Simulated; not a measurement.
# Cl8Pa2, r2SCAN: a self-consistent calculation at fixed positions

Program: an electronic-structure code (development build), plane waves with its own PAW datasets. The cell is a known structure type with other elements put in, then strained and with its atoms displaced. It was generated, and needn't be a real material.

## Input

Lengths are in Å, energies in eV and positions fractional. Keys for the starting density, mixing and convergence are left out.

```yaml
crystal:
  lattice:
    - [-4.308654, 4.163663, 3.748682]
    - [4.217904, -4.042263, 3.513416]
    - [4.193875, 3.927483, -3.614054]
  atoms:
    - { symbol: Cl, position: [0.358582, 0.827907, 0.571107] }
    - { symbol: Cl, position: [0.835477, 0.775854, 0.473379] }
    - { symbol: Cl, position: [0.733164, 0.786517, 0.903756] }
    - { symbol: Cl, position: [0.804223, 0.382849, 0.027525] }
    - { symbol: Cl, position: [0.636245, 0.216834, 0.486355] }
    - { symbol: Cl, position: [0.191401, 0.629432, 0.949968] }
    - { symbol: Cl, position: [0.253842, 0.189066, 0.0393] }
    - { symbol: Cl, position: [0.203183, 0.261115, 0.558144] }
    - { symbol: Pa, position: [0.098542, 0.839907, 0.27967] }
    - { symbol: Pa, position: [0.846421, 0.098505, 0.746157] }
kpoints:
  mp_grid: { grid: [4, 4, 3], shift: [0.5, 0.0, 0.5] }
magnetization:
  spin_polarized: false
scf:
  occupations: { method: fermi_dirac }
  lower_state_search: "off"
hamiltonian:
  pseudopotentials: { kind: paw }
  xc: r2scan
basis:
  ecutwfc: 500
```

## Result

- Free energy: -36001.4286 eV per cell, -3600.1429 eV per atom (its zero depends on the PAW datasets)
- Energy extrapolated to zero smearing: -36001.2139 eV per cell
- Valence electrons: 82
- k-points at the start of the run: 24
- Spin: not polarised

Electrons near each atom are the smooth valence density's integral over a sphere (radii in Å: Cl 1.28, Pa 1.40). The spheres may overlap, only waves up to 11 Å⁻¹ are summed, and the values aren't ionic charges.

| Atom | Electrons |
|---|---|
| Cl 1 | 6.53 |
| Cl 2 | 6.45 |
| Cl 3 | 6.35 |
| Cl 4 | 6.43 |
| Cl 5 | 6.36 |
| Cl 6 | 6.27 |
| Cl 7 | 6.28 |
| Cl 8 | 6.28 |
| Pa 9 | 9.90 |
| Pa 10 | 9.87 |

Long-wave Fourier components of the smooth valence density, as its integral over the cell times exp(-iG·r), in electrons:

| h k l | d, Å | Re | Im |
|---|---|---|---|
| 1 -1 0 | 5.909 | -0.21 | -2.70 |
| 0 0 1 | 5.750 | -2.38 | 6.00 |
| 1 0 -1 | 5.559 | 14.0 | 3.28 |
| 1 0 0 | 5.491 | 13.1 | 1.40 |
| 0 1 0 | 5.430 | 11.8 | 2.25 |
| 0 1 -1 | 5.315 | -16.4 | -3.84 |
| 1 -1 -1 | 4.204 | 17.8 | 1.44 |
| 1 -1 1 | 4.043 | -18.1 | 2.11 |
| 1 1 -1 | 3.629 | -2.64 | -1.98 |
| 2 -1 -1 | 3.398 | -1.57 | 0.27 |
| 2 -1 0 | 3.339 | 1.63 | -0.89 |
| 1 -2 0 | 3.298 | 1.92 | 1.67 |
| 1 0 -2 | 3.296 | 0.76 | -4.87 |
| 0 1 1 | 3.281 | -3.39 | 1.57 |

This state isn't known to be the ground state.
